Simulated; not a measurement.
# Ir4Mg4Pr4, PBE: a self-consistent calculation at fixed positions

Program: an electronic-structure code (development build), plane waves with its own PAW datasets. The cell is disordered. It was generated, and needn't be a real material.

## Input

Lengths are in Å, energies in eV and positions fractional. Keys for the starting density, mixing and convergence are left out.

```yaml
crystal:
  lattice:
    - [6.498409, 0.720566, -0.66099]
    - [-0.424905, 5.516426, -0.497846]
    - [0.623491, 0.239641, 7.663336]
  atoms:
    - { symbol: Ir, position: [0.727676, 0.952927, 0.932276] }
    - { symbol: Ir, position: [0.918438, 0.776135, 0.195767] }
    - { symbol: Ir, position: [0.028435, 0.234871, 0.500618] }
    - { symbol: Ir, position: [0.322621, 0.361841, 0.714361] }
    - { symbol: Mg, position: [0.055611, 0.205758, 0.16051] }
    - { symbol: Mg, position: [0.24751, 0.575769, 0.404165] }
    - { symbol: Mg, position: [0.647086, 0.346491, 0.463106] }
    - { symbol: Mg, position: [0.375348, 0.026593, 0.43207] }
    - { symbol: Pr, position: [0.206751, 0.873482, 0.781758] }
    - { symbol: Pr, position: [0.770297, 0.835228, 0.557444] }
    - { symbol: Pr, position: [0.874801, 0.434141, 0.852081] }
    - { symbol: Pr, position: [0.478152, 0.351218, 0.103327] }
kpoints:
  mp_grid: { grid: [3, 3, 3], shift: [0.5, 0.0, 0.5] }
magnetization:
  spin_polarized: false
scf:
  occupations: { method: fermi_dirac }
  lower_state_search: "off"
hamiltonian:
  pseudopotentials: { kind: paw }
  xc: pbe
basis:
  ecutwfc: 420
```

## Result

- Free energy: -83172.0976 eV per cell, -6931.0081 eV per atom (its zero depends on the PAW datasets)
- Energy extrapolated to zero smearing: -83171.2365 eV per cell
- Valence electrons: 160
- k-points at the start of the run: 14
- Spin: not polarised

Electrons near each atom are the smooth valence density's integral over a sphere (radii in Å: Ir 1.40, Mg 1.40, Pr 1.40). The spheres may overlap, only waves up to 11 Å⁻¹ are summed, and the values aren't ionic charges.

| Atom | Electrons |
|---|---|
| Ir 1 | 15.86 |
| Ir 2 | 15.75 |
| Ir 3 | 16.06 |
| Ir 4 | 15.90 |
| Mg 5 | 9.17 |
| Mg 6 | 9.22 |
| Mg 7 | 9.26 |
| Mg 8 | 9.27 |
| Pr 9 | 10.46 |
| Pr 10 | 10.59 |
| Pr 11 | 10.52 |
| Pr 12 | 10.49 |

Long-wave Fourier components of the smooth valence density, as its integral over the cell times exp(-iG·r), in electrons:

| h k l | d, Å | Re | Im |
|---|---|---|---|
| 0 0 1 | 7.676 | -12.6 | 5.01 |
| 1 0 0 | 6.565 | 17.3 | 1.21 |
| 0 1 0 | 5.539 | 3.58 | -16.5 |
| 1 0 -1 | 5.024 | -3.55 | 24.8 |
| 1 0 1 | 4.955 | 4.81 | 9.13 |
| 0 1 -1 | 4.634 | 1.62 | 11.7 |
| 0 1 1 | 4.361 | 9.78 | 9.57 |
| 1 1 0 | 4.322 | -10.1 | 18.5 |
| 1 -1 0 | 4.150 | 21.0 | 5.13 |
| 1 1 -1 | 3.865 | -3.37 | 17.1 |
| 0 0 2 | 3.838 | 9.87 | 3.86 |
| 1 -1 1 | 3.712 | -4.19 | -7.52 |
| 1 1 1 | 3.675 | 0.97 | 9.57 |
| 1 -1 -1 | 3.592 | 10.8 | 0.54 |

This state isn't known to be the ground state.
